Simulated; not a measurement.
# Ni4Hf2, a composed functional +U: a self-consistent calculation at fixed positions

Program: an electronic-structure code (development build), plane waves with its own PAW datasets. The cell matches entry 1522692 of the Crystallography Open Database, at 1.046 times its volume per atom.

## Input

Lengths are in Å, energies in eV and positions fractional. Keys for the starting density, mixing and convergence are left out.

```yaml
crystal:
  lattice:
    - [0.0, 3.505449, 3.505449]
    - [3.505449, 0.0, 3.505449]
    - [3.505449, 3.505449, 0.0]
  atoms:
    - { symbol: Ni, position: [0.625, 0.625, 0.625] }
    - { symbol: Ni, position: [0.125, 0.625, 0.625] }
    - { symbol: Ni, position: [0.625, 0.625, 0.125] }
    - { symbol: Ni, position: [0.625, 0.125, 0.625] }
    - { symbol: Hf, position: [0.0, 0.0, 0.0] }
    - { symbol: Hf, position: [0.25, 0.25, 0.25] }
kpoints:
  mp_grid: { grid: [5, 5, 5], shift: [0.0, 0.0, 0.0] }
magnetization:
  spin_polarized: false
scf:
  occupations: { method: fermi_dirac }
  lower_state_search: "off"
hamiltonian:
  pseudopotentials: { kind: paw }
  xc: { exchange: r2scan, correlation: pbesol }
  hubbard:
    projectors: all-electron-ortho-atomic
    sites: [{ species: Hf, l: d, u_eff: 7.26 }]
basis:
  ecutwfc: 500
```

## Result

- Free energy: -54876.1575 eV per cell, -9146.0263 eV per atom (its zero depends on the PAW datasets)
- Energy extrapolated to zero smearing: -54876.1087 eV per cell
- Valence electrons: 124
- k-points at the start of the run: 10
- Spin: not polarised

Electrons near each atom are the smooth valence density's integral over a sphere (radii in Å: Ni 1.38, Hf 1.40). The spheres may overlap, only waves up to 11 Å⁻¹ are summed, and the values aren't ionic charges.

| Atom | Electrons |
|---|---|
| Ni 1 | 18.00 |
| Ni 2 | 18.00 |
| Ni 3 | 18.00 |
| Ni 4 | 18.00 |
| Hf 5 | 23.65 |
| Hf 6 | 23.65 |

Eigenvalues of the Hubbard occupation matrices (for one spin):

- Hf 5 5d: 0.22 0.22 0.22 0.36 0.36
- Hf 6 5d: 0.22 0.22 0.22 0.36 0.36

Long-wave Fourier components of the smooth valence density, as its integral over the cell times exp(-iG·r), in electrons:

| h k l | d, Å | Re | Im |
|---|---|---|---|
| 0 1 0 | 4.048 | -1.45 | 1.45 |
| 1 0 0 | 4.048 | -1.45 | 1.45 |
| 0 0 1 | 4.048 | -1.45 | 1.45 |
| 1 1 1 | 4.048 | -1.45 | -1.45 |
| 0 1 -1 | 2.479 | 29.9 | 0.00 |
| 1 0 -1 | 2.479 | 29.9 | 0.00 |
| 1 -1 0 | 2.479 | 29.9 | 0.00 |
| 1 2 1 | 2.479 | 29.9 | 0.00 |
| 2 1 1 | 2.479 | 29.9 | 0.00 |
| 1 1 2 | 2.479 | 29.9 | 0.00 |
| 0 2 1 | 2.114 | 28.4 | 28.4 |
| 1 1 -1 | 2.114 | 28.4 | -28.4 |
| 1 2 0 | 2.114 | 28.4 | 28.4 |
| 1 -1 1 | 2.114 | 28.4 | -28.4 |

This state isn't known to be the ground state.
